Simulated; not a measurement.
# Te2Li2K2Pb3F9Cs3, r2SCAN: a self-consistent calculation at fixed positions

Program: an electronic-structure code (development build), plane waves with its own PAW datasets. The cell is a stack of two films. It was generated, and needn't be a real material.

## Input

Lengths are in Å, energies in eV and positions fractional. Keys for the starting density, mixing and convergence are left out.

```yaml
crystal:
  lattice:
    - [4.652765, -0.020474, -0.006262]
    - [0.020474, -4.676987, 0.020256]
    - [-0.028835, -0.093279, 21.496783]
  atoms:
    - { symbol: Te, position: [0.792086, 0.938215, 0.243711] }
    - { symbol: Te, position: [0.245791, 0.427817, 0.10236] }
    - { symbol: Li, position: [0.759203, 0.432469, 0.176687] }
    - { symbol: Li, position: [0.224586, 0.956337, 0.176019] }
    - { symbol: K, position: [0.748076, 0.910308, 0.053648] }
    - { symbol: K, position: [0.307683, 0.424751, 0.284263] }
    - { symbol: Pb, position: [0.108064, 0.894445, 0.401129] }
    - { symbol: Pb, position: [0.075962, 0.828354, 0.616363] }
    - { symbol: Pb, position: [0.054336, 0.841966, 0.830777] }
    - { symbol: F, position: [0.574615, 0.854307, 0.41034] }
    - { symbol: F, position: [0.57739, 0.888096, 0.621201] }
    - { symbol: F, position: [0.537462, 0.855527, 0.828397] }
    - { symbol: F, position: [0.066684, 0.860765, 0.522507] }
    - { symbol: F, position: [0.069295, 0.859636, 0.726411] }
    - { symbol: F, position: [0.096491, 0.859562, 0.942189] }
    - { symbol: F, position: [0.056637, 0.356078, 0.402372] }
    - { symbol: F, position: [0.077089, 0.31851, 0.624524] }
    - { symbol: F, position: [0.067539, 0.340981, 0.830293] }
    - { symbol: Cs, position: [0.583724, 0.330164, 0.519909] }
    - { symbol: Cs, position: [0.581761, 0.367185, 0.723428] }
    - { symbol: Cs, position: [0.585847, 0.399879, 0.940816] }
kpoints:
  mp_grid: { grid: [4, 4, 1], shift: [0.5, 0.5, 0.0] }
magnetization:
  spin_polarized: false
scf:
  occupations: { method: fermi_dirac, width: 0.0318 }
  lower_state_search: "off"
hamiltonian:
  pseudopotentials: { kind: paw }
  xc: r2scan
basis:
  ecutwfc: 500
```

## Result

- Free energy: -77612.4924 eV per cell, -3695.8330 eV per atom (its zero depends on the PAW datasets)
- Energy extrapolated to zero smearing: -77612.4924 eV per cell
- Valence electrons: 188
- k-points at the start of the run: 8
- Spin: not polarised

Electrons near each atom are the smooth valence density's integral over a sphere (radii in Å: Te 1.40, Li 1.40, K 1.40, Pb 1.40, F 0.96, Cs 1.40). The spheres may overlap, only waves up to 11 Å⁻¹ are summed, and the values aren't ionic charges.

| Atom | Electrons |
|---|---|
| Te 1 | 14.28 |
| Te 2 | 14.25 |
| Li 3 | 2.72 |
| Li 4 | 2.80 |
| K 5 | 7.85 |
| K 6 | 7.87 |
| Pb 7 | 11.90 |
| Pb 8 | 12.09 |
| Pb 9 | 11.96 |
| F 10 | 6.72 |
| F 11 | 6.73 |
| F 12 | 6.73 |
| F 13 | 6.77 |
| F 14 | 6.74 |
| F 15 | 6.69 |
| F 16 | 6.73 |
| F 17 | 6.73 |
| F 18 | 6.73 |
| Cs 19 | 6.68 |
| Cs 20 | 6.69 |
| Cs 21 | 6.68 |

Long-wave Fourier components of the smooth valence density, as its integral over the cell times exp(-iG·r), in electrons:

| h k l | d, Å | Re | Im |
|---|---|---|---|
| 0 0 1 | 21.496 | -10.7 | 8.61 |
| 0 0 2 | 10.748 | -7.30 | 0.33 |
| 0 0 3 | 7.165 | -6.53 | 0.17 |
| 0 0 4 | 5.374 | -23.0 | -8.22 |
| 0 1 0 | 4.677 | 23.1 | 24.6 |
| 1 0 0 | 4.653 | 31.6 | -15.9 |
| 0 1 1 | 4.578 | -23.4 | -0.66 |
| 0 1 -1 | 4.562 | -1.65 | -11.0 |
| 1 0 -1 | 4.550 | -13.0 | -6.56 |
| 1 0 1 | 4.545 | -3.19 | 11.9 |
| 0 1 2 | 4.302 | -11.4 | 7.81 |
| 0 0 5 | 4.299 | 20.6 | -25.8 |
| 0 1 -2 | 4.275 | 4.15 | -8.83 |
| 1 0 -2 | 4.274 | -3.35 | -9.53 |

This state isn't known to be the ground state.
